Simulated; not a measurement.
# YbZn, PBE: a self-consistent calculation at fixed positions

Program: an electronic-structure code (development build), plane waves with its own PAW datasets. The cell is a known structure type with other elements put in, then strained and with its atoms displaced. It was generated, and needn't be a real material.

## Input

Lengths are in Å, energies in eV and positions fractional. Keys for the starting density, mixing and convergence are left out.

```yaml
crystal:
  lattice:
    - [0.012568, 2.525155, 2.533073]
    - [2.547968, -0.031742, 2.577383]
    - [2.532384, 2.553881, -0.016158]
  atoms:
    - { symbol: Yb, position: [0.001205, 0.998191, 0.998158] }
    - { symbol: Zn, position: [0.498279, 0.499093, 0.494651] }
kpoints:
  mp_grid: { grid: [6, 6, 6], shift: [0.0, 0.0, 0.5] }
magnetization:
  spin_polarized: false
scf:
  occupations: { method: methfessel_paxton, width: 0.1552 }
  lower_state_search: "off"
hamiltonian:
  pseudopotentials: { kind: paw }
  xc: pbe
basis:
  ecutwfc: 420
```

## Result

- Free energy: -17112.0227 eV per cell, -8556.0114 eV per atom (its zero depends on the PAW datasets)
- Energy extrapolated to zero smearing: -17112.0236 eV per cell
- Valence electrons: 36
- k-points at the start of the run: 108
- Spin: not polarised

Electrons near each atom are the smooth valence density's integral over a sphere (radii in Å: Yb 1.40, Zn 1.40). The spheres may overlap, only waves up to 11 Å⁻¹ are summed, and the values aren't ionic charges.

| Atom | Electrons |
|---|---|
| Yb 1 | 22.52 |
| Zn 2 | 11.81 |

Long-wave Fourier components of the smooth valence density, as its integral over the cell times exp(-iG·r), in electrons:

| h k l | d, Å | Re | Im |
|---|---|---|---|
| 0 1 0 | 2.980 | 7.98 | 0.14 |
| 0 0 1 | 2.956 | 7.94 | -0.09 |
| 1 1 1 | 2.932 | 7.90 | -0.17 |
| 1 0 0 | 2.913 | 7.86 | -0.21 |
| 1 1 0 | 2.563 | 22.4 | 0.18 |
| 1 0 1 | 2.555 | 22.3 | 0.40 |
| 0 1 1 | 2.534 | 22.2 | 0.63 |
| 0 1 -1 | 1.831 | 16.6 | -0.17 |
| 1 2 1 | 1.812 | 16.4 | 0.60 |
| 1 -1 0 | 1.800 | 16.2 | -0.17 |
| 1 1 2 | 1.798 | 16.2 | 0.76 |
| 1 0 -1 | 1.792 | 16.2 | -0.33 |
| 2 1 1 | 1.788 | 16.1 | 0.43 |
| 1 2 0 | 1.558 | 3.54 | 0.02 |

This state isn't known to be the ground state.
